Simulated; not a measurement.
# Li4Zn2Sn2Se8, LDA: a self-consistent calculation at fixed positions

Program: an electronic-structure code (development build), plane waves with its own PAW datasets. The cell is a slab in vacuum. It was generated, and needn't be a real material.

## Input

Lengths are in Å, energies in eV and positions fractional. Keys for the starting density, mixing and convergence are left out.

```yaml
crystal:
  lattice:
    - [6.709879, 0.0, 0.0]
    - [0.055419, 7.049448, 0.0]
    - [0.0, 0.0, 20.90460524]
  atoms:
    - { symbol: Li, position: [0.363139, 0.155348, 0.6569828] }
    - { symbol: Li, position: [0.876255, 0.833669, 0.45025086] }
    - { symbol: Li, position: [0.362857, 0.656342, 0.54829707] }
    - { symbol: Li, position: [0.861783, 0.329814, 0.3430172] }
    - { symbol: Zn, position: [0.37384, 0.677944, 0.35040032] }
    - { symbol: Zn, position: [0.857117, 0.32253, 0.5525184] }
    - { symbol: Sn, position: [0.855066, 0.830048, 0.65678794] }
    - { symbol: Sn, position: [0.36326, 0.172803, 0.4512008] }
    - { symbol: Se, position: [0.476718, 0.812948, 0.65363365] }
    - { symbol: Se, position: [0.990611, 0.176918, 0.4524374] }
    - { symbol: Se, position: [0.482927, 0.351238, 0.35276487] }
    - { symbol: Se, position: [0.985879, 0.655103, 0.55164153] }
    - { symbol: Se, position: [0.490316, 0.847212, 0.44967283] }
    - { symbol: Se, position: [0.98343, 0.165179, 0.65287107] }
    - { symbol: Se, position: [0.989833, 0.666947, 0.35083594] }
    - { symbol: Se, position: [0.494219, 0.322611, 0.55556495] }
kpoints:
  mp_grid: { grid: [3, 3, 1], shift: [0.0, 0.0, 0.0] }
magnetization:
  spin_polarized: false
scf:
  occupations: { method: fermi_dirac }
hamiltonian:
  pseudopotentials: { kind: paw }
  xc: lda
basis:
  ecutwfc: 420
efield:
  axis: 3
  dipole_correction: true
```

## Result

- Free energy: -62131.6537 eV per cell, -3883.2284 eV per atom (its zero depends on the PAW datasets)
- Energy extrapolated to zero smearing: -62131.5593 eV per cell
- Valence electrons: 192
- k-points at the start of the run: 5
- Spin: not polarised

Electrons near each atom are the smooth valence density's integral over a sphere (radii in Å: Li 1.40, Zn 1.40, Sn 1.40, Se 1.40). The spheres may overlap, only waves up to 11 Å⁻¹ are summed, and the values aren't ionic charges.

| Atom | Electrons |
|---|---|
| Li 1 | 2.64 |
| Li 2 | 2.80 |
| Li 3 | 2.79 |
| Li 4 | 2.59 |
| Zn 5 | 11.09 |
| Zn 6 | 11.28 |
| Sn 7 | 12.21 |
| Sn 8 | 12.38 |
| Se 9 | 14.95 |
| Se 10 | 15.06 |
| Se 11 | 15.03 |
| Se 12 | 14.97 |
| Se 13 | 15.07 |
| Se 14 | 15.01 |
| Se 15 | 14.88 |
| Se 16 | 15.06 |

Long-wave Fourier components of the smooth valence density, as the integral over the cell of the density times exp(-iG·r), in electrons:

| h k l | d, Å | Re | Im |
|---|---|---|---|
| 0 0 1 | 20.905 | -145 | 3.02 |
| 0 0 2 | 10.452 | 43.5 | -1.41 |
| 0 1 0 | 7.049 | -0.71 | -0.27 |
| 0 0 3 | 6.968 | 33.9 | -3.04 |
| 1 0 0 | 6.710 | -0.98 | 0.51 |
| 0 1 1 | 6.680 | 0.06 | 28.4 |
| 0 1 -1 | 6.680 | 1.01 | -14.0 |
| 1 0 1 | 6.389 | -14.5 | 12.8 |
| 1 0 -1 | 6.389 | 16.8 | -12.6 |
| 0 1 2 | 5.844 | 0.05 | -34.7 |
| 0 1 -2 | 5.844 | 0.88 | -6.22 |
| 1 0 2 | 5.646 | 19.8 | -18.0 |
| 1 0 -2 | 5.646 | -21.7 | 16.0 |
| 0 0 4 | 5.226 | -40.8 | 4.47 |

This state isn't known to be the ground state.
